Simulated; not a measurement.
# Lu2, r2SCAN: a self-consistent calculation at fixed positions

Program: an electronic-structure code (development build), plane waves with its own PAW datasets. The system is an isolated atom, molecule or cluster in a periodic box.

## Input

Lengths are in Å, energies in eV and positions fractional. Keys for the starting density, mixing and convergence are left out.

```yaml
crystal:
  lattice:
    - [10.858531, 0.0, 0.0]
    - [0.0, 12.89474, 0.0]
    - [0.0, 0.0, 11.344517]
  atoms:
    - { symbol: Lu, position: [0.782939, 0.307701, 0.786844] }
    - { symbol: Lu, position: [0.751293, 0.449287, 0.526506] }
kpoints:
  mp_grid: { grid: [1, 1, 1], shift: [0.0, 0.0, 0.0] }
magnetization:
  spin_polarized: false
scf:
  occupations: { method: fermi_dirac }
  lower_state_search: "off"
hamiltonian:
  pseudopotentials: { kind: paw }
  xc: r2scan
basis:
  ecutwfc: 500
```

## Result

- Free energy: -29479.5264 eV per cell, -14739.7632 eV per atom (its zero depends on the PAW datasets)
- Energy extrapolated to zero smearing: -29479.3818 eV per cell
- Valence electrons: 50
- k-points at the start of the run: 1
- Spin: not polarised

Electrons near each atom are the smooth valence density's integral over a sphere (radii in Å: Lu 1.40). The spheres may overlap, only waves up to 11 Å⁻¹ are summed, and the values aren't ionic charges.

| Atom | Electrons |
|---|---|
| Lu 1 | 22.62 |
| Lu 2 | 22.62 |

Long-wave Fourier components of the smooth valence density, as its integral over the cell times exp(-iG·r), in electrons:

| h k l | d, Å | Re | Im |
|---|---|---|---|
| 0 1 0 | 12.895 | -31.7 | -30.3 |
| 0 0 1 | 11.345 | -18.3 | 27.5 |
| 1 0 0 | 10.858 | 5.12 | 47.5 |
| 0 1 1 | 8.517 | 42.6 | -9.56 |
| 0 1 -1 | 8.517 | -2.56 | 14.3 |
| 1 1 0 | 8.306 | 26.8 | -34.8 |
| 1 -1 0 | 8.306 | -30.6 | -25.8 |
| 1 0 1 | 7.844 | -25.1 | -13.0 |
| 1 0 -1 | 7.844 | 26.9 | -22.4 |
| 1 1 1 | 6.702 | 13.0 | 38.1 |
| 1 1 -1 | 6.702 | -18.0 | -1.26 |
| 1 -1 1 | 6.702 | 9.25 | -2.71 |
| 1 -1 -1 | 6.702 | -4.93 | 43.2 |
| 0 2 0 | 6.447 | 1.24 | 28.3 |

This state isn't known to be the ground state.
